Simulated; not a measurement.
# YNaS2, PBEsol: a self-consistent calculation at fixed positions

Program: an electronic-structure code (development build), plane waves with its own PAW datasets. The cell is strained, with displaced atoms. It was generated, and needn't be a real material.

## Input

Lengths are in Å, energies in eV and positions fractional. Keys for the starting density, mixing and convergence are left out.

```yaml
crystal:
  lattice:
    - [3.987103, -0.006224, -0.002137]
    - [-1.998941, 3.454752, 0.002866]
    - [-1.998922, 1.15713, 6.664577]
  atoms:
    - { symbol: "Y", position: [0.480616, 0.466873, 0.512796] }
    - { symbol: Na, position: [0.017931, 0.022428, 0.005116] }
    - { symbol: S, position: [0.250612, 0.76916, 0.739711] }
    - { symbol: S, position: [0.779458, 0.263822, 0.271374] }
kpoints:
  mp_grid: { grid: [5, 5, 3], shift: [0.0, 0.5, 0.0] }
magnetization:
  spin_polarized: false
scf:
  occupations: { method: fermi_dirac }
  lower_state_search: "off"
hamiltonian:
  pseudopotentials: { kind: paw }
  xc: pbesol
basis:
  ecutwfc: 420
```

## Result

- Free energy: -7048.1815 eV per cell, -1762.0454 eV per atom (its zero depends on the PAW datasets)
- Energy extrapolated to zero smearing: -7048.1815 eV per cell
- Valence electrons: 32
- k-points at the start of the run: 38
- Spin: not polarised

Electrons near each atom are the smooth valence density's integral over a sphere (radii in Å: Y 1.40, Na 1.40, S 1.32). The spheres may overlap, only waves up to 11 Å⁻¹ are summed, and the values aren't ionic charges.

| Atom | Electrons |
|---|---|
| Y 1 | 8.83 |
| Na 2 | 8.27 |
| S 3 | 5.38 |
| S 4 | 5.34 |

Long-wave Fourier components of the smooth valence density, as its integral over the cell times exp(-iG·r), in electrons:

| h k l | d, Å | Re | Im |
|---|---|---|---|
| 0 0 1 | 6.663 | -1.83 | 0.47 |
| 1 -1 -1 | 3.408 | 0.98 | 0.46 |
| 0 1 0 | 3.401 | 1.23 | -2.23 |
| 1 0 0 | 3.397 | 1.66 | -1.58 |
| 0 0 2 | 3.332 | 6.51 | -0.95 |
| 1 -1 0 | 3.266 | 6.45 | -0.36 |
| 0 1 1 | 3.264 | 6.37 | 0.42 |
| 1 0 -1 | 3.260 | 6.31 | 0.98 |
| 1 -1 -2 | 2.845 | 16.2 | 1.35 |
| 0 1 -1 | 2.839 | 15.9 | 0.34 |
| 1 0 1 | 2.837 | 16.0 | -1.36 |
| 0 1 2 | 2.614 | 2.48 | -1.65 |
| 1 -1 1 | 2.613 | 2.80 | 0.69 |
| 1 0 -2 | 2.611 | 2.51 | -1.56 |

This state isn't known to be the ground state.
